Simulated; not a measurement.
# Rb2O6NaOs, a composed functional: a self-consistent calculation at fixed positions

Program: an electronic-structure code (development build), plane waves with its own PAW datasets. The cell is a slab in vacuum. It was generated, and needn't be a real material.

## Input

Lengths are in Å, energies in eV and positions fractional. Keys for the starting density, mixing and convergence are left out.

```yaml
crystal:
  lattice:
    - [6.011718, 0.0, 0.0]
    - [2.949299, 5.225872, 0.0]
    - [0.0, 0.0, 20.52577456]
  atoms:
    - { symbol: Rb, position: [0.50947, 0.452547, 0.52888422] }
    - { symbol: Rb, position: [0.751882, 0.825565, 0.41993895] }
    - { symbol: O, position: [0.218268, 0.314102, 0.41968357] }
    - { symbol: O, position: [0.98496, 0.4414, 0.52171861] }
    - { symbol: O, position: [0.005079, 0.959201, 0.52577857] }
    - { symbol: O, position: [0.284054, 0.802872, 0.41411348] }
    - { symbol: O, position: [0.432487, 0.946553, 0.52679613] }
    - { symbol: O, position: [0.787217, 0.335478, 0.41735038] }
    - { symbol: Na, position: [0.839512, 0.751039, 0.58588652] }
    - { symbol: Os, position: [0.156208, 0.131338, 0.47270498] }
kpoints:
  mp_grid: { grid: [4, 4, 1], shift: [0.5, 0.0, 0.0] }
magnetization:
  spin_polarized: false
scf:
  occupations: { method: cold, width: 0.1102 }
  lower_state_search: "off"
hamiltonian:
  pseudopotentials: { kind: paw }
  xc: { exchange: r2scan, correlation: pbe }
efield:
  axis: 3
  dipole_correction: true
basis:
  ecutwfc: 500
```

## Result

- Free energy: -22843.6720 eV per cell, -2284.3672 eV per atom (its zero depends on the PAW datasets)
- Energy extrapolated to zero smearing: -22843.6752 eV per cell
- Valence electrons: 79
- k-points at the start of the run: 8
- Spin: not polarised

Electrons near each atom are the smooth valence density's integral over a sphere (radii in Å: Rb 1.40, O 0.95, Na 1.40, Os 1.40). The spheres may overlap, only waves up to 11 Å⁻¹ are summed, and the values aren't ionic charges.

| Atom | Electrons |
|---|---|
| Rb 1 | 7.50 |
| Rb 2 | 7.50 |
| O 3 | 5.72 |
| O 4 | 5.68 |
| O 5 | 5.61 |
| O 6 | 5.43 |
| O 7 | 5.69 |
| O 8 | 5.40 |
| Na 9 | 8.37 |
| Os 10 | 15.70 |

Long-wave Fourier components of the smooth valence density, as its integral over the cell times exp(-iG·r), in electrons:

| h k l | d, Å | Re | Im |
|---|---|---|---|
| 0 0 1 | 20.526 | -72.8 | -7.12 |
| 0 0 2 | 10.263 | 56.4 | 11.5 |
| 0 0 3 | 6.842 | -34.4 | -11.5 |
| 1 0 0 | 5.236 | 12.0 | -4.21 |
| 0 1 0 | 5.226 | 7.58 | -0.86 |
| 1 1 0 | 5.187 | -8.96 | -14.1 |
| 0 0 4 | 5.131 | 13.0 | 7.27 |
| 1 0 1 | 5.073 | -15.5 | 4.99 |
| 1 0 -1 | 5.073 | -6.76 | 4.92 |
| 0 1 1 | 5.064 | -12.1 | 0.60 |
| 0 1 -1 | 5.064 | -2.70 | 3.28 |
| 1 1 1 | 5.029 | 2.85 | 12.7 |
| 1 1 -1 | 5.029 | 12.9 | 15.2 |
| 1 0 2 | 4.664 | 16.6 | -6.65 |

This state isn't known to be the ground state.
